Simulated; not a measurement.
# Ba2YO5Re, PBE: a self-consistent calculation at fixed positions

Program: an electronic-structure code (development build), plane waves with its own PAW datasets. The cell is a crystal's, with a point defect. It was generated, and needn't be a real material.

## Input

Lengths are in Å, energies in eV and positions fractional. Keys for the starting density, mixing and convergence are left out.

```yaml
crystal:
  lattice:
    - [0.027614, 3.980667, 4.105224]
    - [3.997168, -0.006683, 4.139521]
    - [4.032005, 4.0498, -0.041519]
  atoms:
    - { symbol: Ba, position: [0.258578, 0.235062, 0.275985] }
    - { symbol: Ba, position: [0.752325, 0.730486, 0.739454] }
    - { symbol: "Y", position: [0.494502, 0.505625, 0.504374] }
    - { symbol: O, position: [0.753199, 0.268715, 0.240807] }
    - { symbol: O, position: [0.227651, 0.772309, 0.241232] }
    - { symbol: O, position: [0.241493, 0.743315, 0.771105] }
    - { symbol: O, position: [0.764035, 0.253139, 0.734468] }
    - { symbol: O, position: [0.261212, 0.235691, 0.740913] }
    - { symbol: Re, position: [0.979388, 0.026658, 0.994588] }
kpoints:
  mp_grid: { grid: [4, 4, 4], shift: [0.0, 0.0, 0.5] }
magnetization:
  spin_polarized: false
scf:
  occupations: { method: fermi_dirac }
  lower_state_search: "off"
hamiltonian:
  pseudopotentials: { kind: paw }
  xc: pbe
basis:
  ecutwfc: 420
```

## Result

- Free energy: -29459.7517 eV per cell, -3273.3057 eV per atom (its zero depends on the PAW datasets)
- Energy extrapolated to zero smearing: -29459.6301 eV per cell
- Valence electrons: 76
- k-points at the start of the run: 32
- Spin: not polarised

Electrons near each atom are the smooth valence density's integral over a sphere (radii in Å: Ba 1.40, Y 1.40, O 0.95, Re 1.40). The spheres may overlap, only waves up to 11 Å⁻¹ are summed, and the values aren't ionic charges.

| Atom | Electrons |
|---|---|
| Ba 1 | 7.45 |
| Ba 2 | 7.45 |
| Y 3 | 9.85 |
| O 4 | 5.79 |
| O 5 | 5.74 |
| O 6 | 5.76 |
| O 7 | 5.82 |
| O 8 | 5.73 |
| Re 9 | 14.14 |

Long-wave Fourier components of the smooth valence density, as its integral over the cell times exp(-iG·r), in electrons:

| h k l | d, Å | Re | Im |
|---|---|---|---|
| 0 0 1 | 4.736 | 2.59 | 5.95 |
| 0 1 0 | 4.680 | 3.45 | -6.91 |
| 1 1 1 | 4.673 | 5.87 | -5.09 |
| 1 0 0 | 4.629 | 4.40 | -4.13 |
| 1 1 0 | 4.143 | 22.3 | -1.98 |
| 1 0 1 | 4.018 | 12.2 | 1.28 |
| 0 1 1 | 4.000 | 12.0 | -0.94 |
| 0 1 -1 | 2.911 | 14.7 | 0.73 |
| 1 0 -1 | 2.880 | 14.7 | 0.90 |
| 1 2 1 | 2.875 | 14.6 | -1.13 |
| 2 1 1 | 2.858 | 14.5 | 0.22 |
| 1 1 2 | 2.857 | 5.81 | 0.38 |
| 1 -1 0 | 2.813 | 5.37 | -0.33 |
| 1 1 -1 | 2.501 | 3.62 | 3.46 |

This state isn't known to be the ground state.
